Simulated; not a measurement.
# Ba2PdO3, r2SCAN: a self-consistent calculation at fixed positions

Program: an electronic-structure code (development build), plane waves with its own PAW datasets. The cell is a slab in vacuum. It was generated, and needn't be a real material.

## Input

Lengths are in Å, energies in eV and positions fractional. Keys for the starting density, mixing and convergence are left out.

```yaml
crystal:
  lattice:
    - [7.175072, 0.0, 0.0]
    - [-1.134897, -3.864926, 0.0]
    - [0.0, 0.0, 16.18005]
  atoms:
    - { symbol: Ba, position: [0.744028, 0.293977, 0.07372] }
    - { symbol: Ba, position: [0.302827, 0.632156, 0.015845] }
    - { symbol: Pd, position: [0.116751, 0.144909, 0.177329], spin: 1.0 }
    - { symbol: O, position: [0.096993, 0.538413, 0.161678] }
    - { symbol: O, position: [0.363495, 0.165403, 0.143975] }
    - { symbol: O, position: [0.788598, 0.899916, 0.206309] }
kpoints:
  mp_grid: { grid: [3, 5, 1], shift: [0.0, 0.0, 0.0] }
magnetization:
  spin_polarized: true
scf:
  occupations: { method: fermi_dirac, width: 0.012 }
hamiltonian:
  pseudopotentials: { kind: paw }
  xc: r2scan
basis:
  ecutwfc: 500
```

## Result

- Free energy: -20614.8403 eV per cell, -3435.8067 eV per atom (its zero depends on the PAW datasets)
- Energy extrapolated to zero smearing: -20614.8396 eV per cell
- Valence electrons: 56
- k-points at the start of the run: 8
- Spin: collinear
- Total spin moment of the cell: about 1.1 μB

Electrons near each atom are the smooth valence density's integral over a sphere (radii in Å: Ba 1.40, Pd 1.40, O 0.95). The spheres may overlap, only waves up to 11 Å⁻¹ are summed, and the values aren't ionic charges. The spin moments are the program's own, from other spheres that don't overlap.

| Atom | Electrons | Spin moment, μB |
|---|---|---|
| Ba 1 | 7.34 | -0.01 |
| Ba 2 | 7.34 | 0.01 |
| Pd 3 | 18.18 | 0.22 |
| O 4 | 5.82 | 0.16 |
| O 5 | 5.61 | 0.08 |
| O 6 | 5.36 | 0.50 |

Long-wave Fourier components of the smooth valence density, as its integral over the cell times exp(-iG·r), in electrons:

| h k l | d, Å | Re | Im |
|---|---|---|---|
| 0 0 1 | 16.180 | 34.0 | -36.8 |
| 0 0 2 | 8.090 | -6.38 | -35.5 |
| 1 0 0 | 6.884 | 11.6 | -12.3 |
| 1 0 1 | 6.335 | -4.65 | -20.5 |
| 1 0 -1 | 6.335 | 10.9 | 4.66 |
| 0 0 3 | 5.393 | -22.2 | -4.63 |
| 1 0 2 | 5.243 | -19.7 | -7.83 |
| 1 0 -2 | 5.243 | -3.05 | 11.3 |
| 1 0 3 | 4.246 | -14.0 | 12.6 |
| 1 0 -3 | 4.246 | -14.1 | 3.53 |
| 0 0 4 | 4.045 | -5.64 | 17.2 |
| 1 -1 0 | 3.867 | 7.10 | 5.37 |
| 0 1 0 | 3.865 | 5.42 | -12.0 |
| 1 -1 1 | 3.761 | 1.86 | -7.79 |

A later search on this cell and these settings reached a state 2.7 meV per atom lower, so the state above isn't the ground state.
